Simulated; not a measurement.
# Ca2Ti2O6, r2SCAN: a self-consistent calculation at fixed positions

Program: an electronic-structure code (development build), plane waves with its own PAW datasets. The cell matches entry 1011210 of the Crystallography Open Database, at 1.008 times its volume per atom.

## Input

Lengths are in Å, energies in eV and positions fractional. Keys for the starting density, mixing and convergence are left out.

```yaml
crystal:
  lattice:
    - [5.3164904, 0.0, 0.0]
    - [0.0, 5.38066531, 0.0]
    - [0.0, 0.0, -3.78732257]
  atoms:
    - { symbol: Ca, position: [0.0, 0.5, 0.0] }
    - { symbol: Ca, position: [0.5, 0.0, 0.0] }
    - { symbol: Ti, position: [0.0, 0.0, 0.5] }
    - { symbol: Ti, position: [0.5, 0.5, 0.5] }
    - { symbol: O, position: [0.0, 0.0, 0.0] }
    - { symbol: O, position: [0.5, 0.5, 0.0] }
    - { symbol: O, position: [0.25, 0.25, 0.5] }
    - { symbol: O, position: [0.75, 0.75, 0.5] }
    - { symbol: O, position: [0.25, 0.75, 0.5] }
    - { symbol: O, position: [0.75, 0.25, 0.5] }
kpoints:
  mp_grid: { grid: [4, 4, 5], shift: [0.0, 0.0, 0.0] }
magnetization:
  spin_polarized: true
scf:
  occupations: { method: tetrahedron }
hamiltonian:
  pseudopotentials: { kind: paw }
  xc: r2scan
basis:
  ecutwfc: 500
```

## Result

- Free energy: -12081.6100 eV per cell, -1208.1610 eV per atom (its zero depends on the PAW datasets)
- Valence electrons: 80
- k-points at the start of the run: 27
- Spin: collinear, with every site's spin moment under 0.01 μB

Electrons near each atom are the smooth valence density's integral over a sphere (radii in Å: Ca 1.40, Ti 1.40, O 0.95). The spheres may overlap, only waves up to 11 Å⁻¹ are summed, and the values aren't ionic charges.

| Atom | Electrons |
|---|---|
| Ca 1 | 8.37 |
| Ca 2 | 8.37 |
| Ti 3 | 12.66 |
| Ti 4 | 12.66 |
| O 5 | 5.83 |
| O 6 | 5.83 |
| O 7 | 5.83 |
| O 8 | 5.83 |
| O 9 | 5.83 |
| O 10 | 5.83 |

Long-wave Fourier components of the smooth valence density, as the integral over the cell of the density times exp(-iG·r), in electrons:

| h k l | d, Å | Re | Im |
|---|---|---|---|
| 0 0 1 | 3.787 | -13.7 | 0.00 |
| 1 1 0 | 3.782 | 13.7 | 0.00 |
| 1 -1 0 | 3.782 | 13.7 | 0.00 |
| 0 2 0 | 2.690 | 14.8 | 0.00 |
| 1 1 1 | 2.676 | -14.7 | 0.00 |
| 1 1 -1 | 2.676 | -14.7 | 0.00 |
| 1 -1 1 | 2.676 | -14.7 | 0.00 |
| 1 -1 -1 | 2.676 | -14.7 | 0.00 |
| 2 0 0 | 2.658 | 14.6 | 0.00 |
| 0 2 1 | 2.193 | 18.2 | 0.00 |
| 0 2 -1 | 2.193 | 18.2 | 0.00 |
| 2 0 1 | 2.176 | 18.0 | 0.00 |
| 2 0 -1 | 2.176 | 18.0 | 0.00 |
| 0 0 2 | 1.894 | 32.4 | 0.00 |

This state isn't known to be the ground state.
